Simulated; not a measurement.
# Rh2CoSn, PBE with spin-orbit coupling: a self-consistent calculation at fixed positions

Program: an electronic-structure code (development build), plane waves with its own PAW datasets. The cell is a known structure type with other elements put in, at an estimated volume. It was generated, and needn't be a real material.

## Input

Lengths are in Å, energies in eV and positions fractional. Keys for the starting density, mixing and convergence are left out.

```yaml
crystal:
  lattice:
    - [0.0, 3.049634, 3.049634]
    - [3.049634, 0.0, 3.049634]
    - [3.049634, 3.049634, 0.0]
  atoms:
    - { symbol: Rh, position: [0.25, 0.25, 0.25] }
    - { symbol: Rh, position: [0.75, 0.75, 0.75] }
    - { symbol: Co, position: [0.0, 0.0, 0.0] }
    - { symbol: Sn, position: [0.5, 0.5, 0.5] }
kpoints:
  mp_grid: { grid: [5, 5, 5], shift: [0.0, 0.0, 0.0] }
magnetization:
  noncollinear: true
  spin_orbit: true
scf:
  occupations: { method: fermi_dirac }
hamiltonian:
  pseudopotentials: { kind: paw_fr }
  xc: pbe
basis:
  ecutwfc: 420
```

## Result

- Free energy: -23962.3807 eV per cell, -5990.5952 eV per atom (its zero depends on the PAW datasets)
- Energy extrapolated to zero smearing: -23962.2434 eV per cell
- Valence electrons: 65
- k-points at the start of the run: 10
- Spin: spinor wavefunctions, with every site's spin moment under 0.01 μB

Electrons near each atom are the smooth valence density's integral over a sphere (radii in Å: Rh 1.40, Co 1.39, Sn 1.40). The spheres may overlap, only waves up to 11 Å⁻¹ are summed, and the values aren't ionic charges.

| Atom | Electrons |
|---|---|
| Rh 1 | 16.49 |
| Rh 2 | 16.49 |
| Co 3 | 16.68 |
| Sn 4 | 12.65 |

Long-wave Fourier components of the smooth valence density, as the integral over the cell of the density times exp(-iG·r), in electrons:

| h k l | d, Å | Re | Im |
|---|---|---|---|
| 0 0 1 | 3.521 | 4.35 | 0.00 |
| 0 1 0 | 3.521 | 4.35 | 0.00 |
| 1 0 0 | 3.521 | 4.35 | 0.00 |
| 1 1 1 | 3.521 | 4.35 | 0.00 |
| 0 1 1 | 3.050 | -0.77 | 0.00 |
| 1 0 1 | 3.050 | -0.77 | 0.00 |
| 1 1 0 | 3.050 | -0.77 | 0.00 |
| 0 1 -1 | 2.156 | 30.8 | 0.00 |
| 1 0 -1 | 2.156 | 30.8 | 0.00 |
| 1 1 2 | 2.156 | 30.8 | 0.00 |
| 1 2 1 | 2.156 | 30.8 | 0.00 |
| 1 -1 0 | 2.156 | 30.8 | 0.00 |
| 2 1 1 | 2.156 | 30.8 | 0.00 |
| 0 1 2 | 1.839 | 4.25 | 0.00 |

A later search on this cell and these settings reached a state 81 meV per atom lower, so the state above isn't the ground state.
